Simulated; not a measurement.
# P3Pb3Ga3, PBE with spin-orbit coupling: a self-consistent calculation at fixed positions

Program: an electronic-structure code (development build), plane waves with its own PAW datasets. The cell is a known structure type with other elements put in, at an estimated volume. It was generated, and needn't be a real material.

## Input

Lengths are in Å, energies in eV and positions fractional. Keys for the starting density, mixing and convergence are left out.

```yaml
crystal:
  lattice:
    - [7.247216, 0.0, 0.0]
    - [-3.623608, 6.276274, 0.0]
    - [0.0, 0.0, 4.293808]
  atoms:
    - { symbol: P, position: [0.3333, 0.6667, 0.0] }
    - { symbol: P, position: [0.6667, 0.3333, 0.0] }
    - { symbol: Pb, position: [0.2505, 0.0, 0.0] }
    - { symbol: Pb, position: [0.7495, 0.7495, 0.0] }
    - { symbol: Pb, position: [0.0, 0.2505, 0.0] }
    - { symbol: Ga, position: [0.5871, 0.0, 0.5] }
    - { symbol: Ga, position: [0.4129, 0.4129, 0.5] }
    - { symbol: Ga, position: [0.0, 0.5871, 0.5] }
    - { symbol: P, position: [0.0, 0.0, 0.5] }
kpoints:
  mp_grid: { grid: [3, 3, 4], shift: [0.0, 0.0, 0.0] }
magnetization:
  noncollinear: true
  spin_orbit: true
scf:
  occupations: { method: fermi_dirac }
hamiltonian:
  pseudopotentials: { kind: paw_fr }
  xc: pbe
basis:
  ecutwfc: 420
```

## Result

- Free energy: -49448.3437 eV per cell, -5494.2604 eV per atom (its zero depends on the PAW datasets)
- Energy extrapolated to zero smearing: -49448.2949 eV per cell
- Valence electrons: 96
- k-points at the start of the run: 12
- Spin: spinor wavefunctions, with every site's spin moment under 0.01 μB

Electrons near each atom are the smooth valence density's integral over a sphere (radii in Å: P 1.39, Pb 1.40, Ga 1.40). The spheres may overlap, only waves up to 11 Å⁻¹ are summed, and the values aren't ionic charges.

| Atom | Electrons |
|---|---|
| P 1 | 4.31 |
| P 2 | 4.31 |
| Pb 3 | 12.13 |
| Pb 4 | 12.13 |
| Pb 5 | 12.13 |
| Ga 6 | 11.71 |
| Ga 7 | 11.71 |
| Ga 8 | 11.71 |
| P 9 | 4.45 |

Long-wave Fourier components of the smooth valence density, as its integral over the cell times exp(-iG·r), in electrons:

| h k l | d, Å | Re | Im |
|---|---|---|---|
| 1 0 0 | 6.276 | 3.43 | 0.00 |
| 0 1 0 | 6.276 | 3.43 | 0.00 |
| 1 -1 0 | 6.276 | 3.42 | 0.00 |
| 0 0 1 | 4.294 | 1.21 | 0.00 |
| 1 1 0 | 3.624 | -13.8 | 1.36 |
| 2 -1 0 | 3.624 | -13.8 | -1.36 |
| 1 -2 0 | 3.624 | -13.8 | 1.36 |
| 0 1 1 | 3.544 | 10.8 | 0.00 |
| 0 1 -1 | 3.544 | 10.8 | 0.00 |
| 1 0 1 | 3.544 | 10.8 | 0.00 |
| 1 0 -1 | 3.544 | 10.8 | 0.00 |
| 1 -1 1 | 3.544 | 10.8 | 0.00 |
| 1 -1 -1 | 3.544 | 10.8 | 0.00 |
| 2 0 0 | 3.138 | 9.93 | 0.00 |

This state isn't known to be the ground state.
